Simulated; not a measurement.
# O6Ti2Ni2, r2SCAN +U: a self-consistent calculation at fixed positions

Program: an electronic-structure code (development build), plane waves with its own PAW datasets. The cell matches entry 1535271 of the Crystallography Open Database, at 0.983 times its volume per atom.

## Input

Lengths are in Å, energies in eV and positions fractional. Keys for the starting density, mixing and convergence are left out.

```yaml
crystal:
  lattice:
    - [2.316777, -4.439125, 0.0]
    - [0.0, 2.824121, -4.13493]
    - [3.094474, 4.439125, 0.0]
  atoms:
    - { symbol: O, position: [0.53, 0.785, 0.67] }
    - { symbol: O, position: [0.215, 0.075, 0.67] }
    - { symbol: O, position: [0.925, 0.47, 0.67] }
    - { symbol: O, position: [0.47, 0.215, 0.33] }
    - { symbol: O, position: [0.785, 0.925, 0.33] }
    - { symbol: O, position: [0.075, 0.53, 0.33] }
    - { symbol: Ti, position: [0.142, 0.858, 0.426], spin: 1.0 }
    - { symbol: Ti, position: [0.858, 0.142, 0.574], spin: 1.0 }
    - { symbol: Ni, position: [0.352, 0.648, 0.056], spin: 2.0 }
    - { symbol: Ni, position: [0.648, 0.352, 0.944], spin: 2.0 }
kpoints:
  mp_grid: { grid: [4, 4, 4], shift: [0.0, 0.0, 0.5] }
magnetization:
  spin_polarized: true
scf:
  occupations: { method: gaussian, width: 0.2164 }
hamiltonian:
  pseudopotentials: { kind: paw }
  xc: r2scan
  hubbard:
    projectors: all-electron-ortho-atomic
    sites:
      - { species: Ni, l: d, u: 6.42, j: 0.49 }
      - { species: Ti, l: d, u: 6.5, j: 0.74 }
    double_counting: amf
total_charge: 2
basis:
  ecutwfc: 500
```

## Result

- Free energy: -20140.1041 eV per cell, -2014.0104 eV per atom (its zero depends on the PAW datasets)
- Energy extrapolated to zero smearing: -20140.0628 eV per cell
- Valence electrons: 94
- k-points at the start of the run: 32 (the crystal's symmetry wasn't imposed)
- Spin: collinear
- Total spin moment of the cell: about 2.0 μB

Electrons near each atom are the smooth valence density's integral over a sphere (radii in Å: O 0.95, Ti 1.40, Ni 1.38). The spheres may overlap, only waves up to 11 Å⁻¹ are summed, and the values aren't ionic charges. The spin moments are the program's own, from other spheres that don't overlap.

| Atom | Electrons | Spin moment, μB |
|---|---|---|
| O 1 | 5.75 | -0.27 |
| O 2 | 5.75 | -0.27 |
| O 3 | 5.75 | -0.27 |
| O 4 | 5.75 | -0.27 |
| O 5 | 5.75 | -0.27 |
| O 6 | 5.75 | -0.27 |
| Ti 7 | 13.33 | 0.04 |
| Ti 8 | 13.33 | 0.04 |
| Ni 9 | 16.73 | 1.77 |
| Ni 10 | 16.73 | 1.77 |

Long-wave Fourier components of the smooth valence density, as its integral over the cell times exp(-iG·r), in electrons:

| h k l | d, Å | Re | Im |
|---|---|---|---|
| 0 0 1 | 4.574 | -3.02 | 0.00 |
| 0 1 0 | 4.135 | -5.70 | 0.00 |
| 1 0 0 | 4.135 | -5.70 | 0.00 |
| 1 -1 -1 | 4.135 | -5.70 | 0.00 |
| 0 1 1 | 3.666 | -15.2 | 0.00 |
| 1 0 -1 | 3.666 | -15.2 | 0.00 |
| 1 -1 0 | 3.666 | -15.2 | 0.00 |
| 0 1 -1 | 2.691 | -31.2 | 0.00 |
| 1 0 1 | 2.691 | -31.2 | 0.00 |
| 1 -1 -2 | 2.691 | -31.2 | 0.00 |
| 1 1 0 | 2.504 | 25.3 | 0.00 |
| 1 -2 -1 | 2.504 | 25.3 | 0.00 |
| 2 -1 -1 | 2.504 | 25.3 | 0.00 |
| 1 -1 1 | 2.319 | 0.17 | 0.00 |

This state isn't known to be the ground state.
